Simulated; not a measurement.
# Ba2Fe2P2F2, PBE +U with spin-orbit coupling: a self-consistent calculation at fixed positions

Program: an electronic-structure code (development build), plane waves with its own PAW datasets. The cell is a known structure type with other elements put in, at an estimated volume. It was generated, and needn't be a real material.

## Input

Lengths are in Å, energies in eV and positions fractional. Keys for the starting density, mixing and convergence are left out.

```yaml
crystal:
  lattice:
    - [4.162183, 0.0, 0.0]
    - [0.0, 4.162183, 0.0]
    - [0.0, 0.0, 9.470724]
  atoms:
    - { symbol: Ba, position: [0.25, 0.25, 0.33177] }
    - { symbol: Ba, position: [0.75, 0.75, 0.66823] }
    - { symbol: Fe, position: [0.25, 0.75, 0.0], spin: 4, spin_axis: [0.0, 0.0, 1.0] }
    - { symbol: Fe, position: [0.75, 0.25, 0.0], spin: 4, spin_axis: [0.0, 0.0, 1.0] }
    - { symbol: P, position: [0.75, 0.75, 0.1491] }
    - { symbol: P, position: [0.25, 0.25, 0.8509] }
    - { symbol: F, position: [0.25, 0.75, 0.5] }
    - { symbol: F, position: [0.75, 0.25, 0.5] }
kpoints:
  mp_grid: { grid: [4, 4, 2], shift: [0.0, 0.0, 0.5] }
magnetization:
  noncollinear: true
  spin_orbit: true
scf:
  occupations: { method: fermi_dirac }
hamiltonian:
  pseudopotentials: { kind: paw_fr }
  xc: pbe
  hubbard:
    projectors: all-electron-ortho-atomic
    sites: [{ species: Fe, l: d, u_eff: 3.5 }]
basis:
  ecutwfc: 420
```

## Result

- Free energy: -24003.4157 eV per cell, -3000.4270 eV per atom (its zero depends on the PAW datasets)
- Energy extrapolated to zero smearing: -24003.4152 eV per cell
- Valence electrons: 76
- k-points at the start of the run: 32 (the crystal's symmetry wasn't imposed)
- Spin: spinor wavefunctions
- Total spin moment of the cell: about (0.0, 0.0, 0.0) μB

Electrons near each atom are the smooth valence density's integral over a sphere (radii in Å: Ba 1.40, Fe 1.40, P 1.39, F 0.96). The spheres may overlap, only waves up to 11 Å⁻¹ are summed, and the values aren't ionic charges. The spin moments are the program's own, under a smooth weight round each atom that overlaps its neighbours', so an atom can show some of a neighbour's spin and they needn't add up to the total.

| Atom | Electrons | Spin moment (x, y, z), μB |
|---|---|---|
| Ba 1 | 7.38 | 0.00, 0.00, 0.00 |
| Ba 2 | 7.38 | 0.00, 0.00, 0.00 |
| Fe 3 | 15.30 | -3.09, -0.05, 0.00 |
| Fe 4 | 15.30 | 3.09, 0.05, 0.00 |
| P 5 | 4.60 | 0.00, 0.00, 0.00 |
| P 6 | 4.60 | 0.00, 0.00, 0.00 |
| F 7 | 6.72 | 0.00, 0.00, 0.00 |
| F 8 | 6.72 | 0.00, 0.00, 0.00 |

Eigenvalues of the Hubbard occupation matrices (spin and orbital together):

- Fe 3 3d: 0.12 0.12 0.14 0.23 0.96 0.98 0.98 0.98 0.99 0.99
- Fe 4 3d: 0.12 0.12 0.14 0.23 0.96 0.98 0.98 0.98 0.99 0.99

Long-wave Fourier components of the smooth valence density, as its integral over the cell times exp(-iG·r), in electrons:

| h k l | d, Å | Re | Im |
|---|---|---|---|
| 0 0 1 | 9.471 | 13.8 | 0.00 |
| 0 0 2 | 4.735 | 31.7 | 0.00 |
| 0 1 1 | 3.810 | -4.09 | 0.00 |
| 0 1 -1 | 3.810 | 4.09 | 0.00 |
| 1 0 1 | 3.810 | -4.09 | 0.00 |
| 1 0 -1 | 3.810 | 4.09 | 0.00 |
| 0 0 3 | 3.157 | 15.5 | 0.00 |
| 0 1 2 | 3.126 | 10.2 | 0.00 |
| 0 1 -2 | 3.126 | -10.2 | 0.00 |
| 1 0 2 | 3.126 | 10.2 | 0.00 |
| 1 0 -2 | 3.126 | -10.2 | 0.00 |
| 1 1 0 | 2.943 | 23.3 | 0.00 |
| 1 -1 0 | 2.943 | -23.3 | 0.00 |
| 1 1 1 | 2.811 | 12.4 | 0.00 |

This state isn't known to be the ground state.
